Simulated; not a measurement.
# Cd2Al4O8, PBE: a self-consistent calculation at fixed positions

Program: an electronic-structure code (development build), plane waves with its own PAW datasets. The cell is a known structure type with other elements put in, at an estimated volume, with no exact symmetry. It was generated, and needn't be a real material.

## Input

Lengths are in Å, energies in eV and positions fractional. Keys for the starting density, mixing and convergence are left out.

```yaml
crystal:
  lattice:
    - [2.794916, 0.0, 4.393205]
    - [0.0, 8.361832, 0.0]
    - [-2.413186, 0.0, 4.393205]
  atoms:
    - { symbol: Cd, position: [0.9401, 0.75, 0.0297] }
    - { symbol: Cd, position: [0.0598, 0.25, 0.9698] }
    - { symbol: Al, position: [0.6547, 0.9454, 0.6402] }
    - { symbol: Al, position: [0.3417, 0.0537, 0.2965] }
    - { symbol: Al, position: [0.3425, 0.4456, 0.2966] }
    - { symbol: Al, position: [0.656, 0.5538, 0.6385] }
    - { symbol: O, position: [0.6183, 0.9432, 0.0032] }
    - { symbol: O, position: [0.6196, 0.5554, 0.0022] }
    - { symbol: O, position: [0.9988, 0.0001, 0.3593] }
    - { symbol: O, position: [0.9995, 0.4988, 0.3591] }
    - { symbol: O, position: [0.3812, 0.0561, 0.6219] }
    - { symbol: O, position: [0.3892, 0.4425, 0.6146] }
    - { symbol: O, position: [0.3705, 0.2505, 0.1625] }
    - { symbol: O, position: [0.631, 0.7502, 0.5313] }
kpoints:
  mp_grid: { grid: [4, 2, 4], shift: [0.0, 0.5, 0.0] }
magnetization:
  spin_polarized: false
scf:
  occupations: { method: fermi_dirac }
  lower_state_search: "off"
hamiltonian:
  pseudopotentials: { kind: paw }
  xc: pbe
basis:
  ecutwfc: 420
```

## Result

- Free energy: -23210.4831 eV per cell, -1657.8916 eV per atom (its zero depends on the PAW datasets)
- Energy extrapolated to zero smearing: -23210.4829 eV per cell
- Valence electrons: 100
- k-points at the start of the run: 16
- Spin: not polarised

Electrons near each atom are the smooth valence density's integral over a sphere (radii in Å: Cd 1.40, Al 1.40, O 0.95). The spheres may overlap, only waves up to 11 Å⁻¹ are summed, and the values aren't ionic charges.

| Atom | Electrons |
|---|---|
| Cd 1 | 18.43 |
| Cd 2 | 18.42 |
| Al 3 | 4.77 |
| Al 4 | 4.72 |
| Al 5 | 4.81 |
| Al 6 | 4.80 |
| O 7 | 5.82 |
| O 8 | 5.82 |
| O 9 | 5.83 |
| O 10 | 5.83 |
| O 11 | 5.83 |
| O 12 | 5.84 |
| O 13 | 5.83 |
| O 14 | 5.84 |

Long-wave Fourier components of the smooth valence density, as the integral over the cell of the density times exp(-iG·r), in electrons:

| h k l | d, Å | Re | Im |
|---|---|---|---|
| 0 1 0 | 8.362 | -0.01 | -0.10 |
| 1 0 0 | 4.565 | 14.7 | 0.30 |
| 0 0 1 | 4.394 | 22.9 | -5.28 |
| 1 0 1 | 4.393 | 23.2 | -5.15 |
| 0 2 0 | 4.181 | -12.0 | 0.28 |
| 1 1 0 | 4.007 | -25.1 | -0.13 |
| 1 -1 0 | 4.007 | 25.4 | -0.28 |
| 0 1 1 | 3.890 | 1.82 | -1.56 |
| 0 1 -1 | 3.890 | -1.59 | -1.90 |
| 1 1 1 | 3.889 | -1.71 | 1.81 |
| 1 -1 1 | 3.889 | 1.80 | -1.84 |
| 1 2 0 | 3.083 | -20.9 | -0.01 |
| 1 -2 0 | 3.083 | -20.8 | 0.36 |
| 0 2 1 | 3.029 | -28.9 | 0.27 |

This state isn't known to be the ground state.
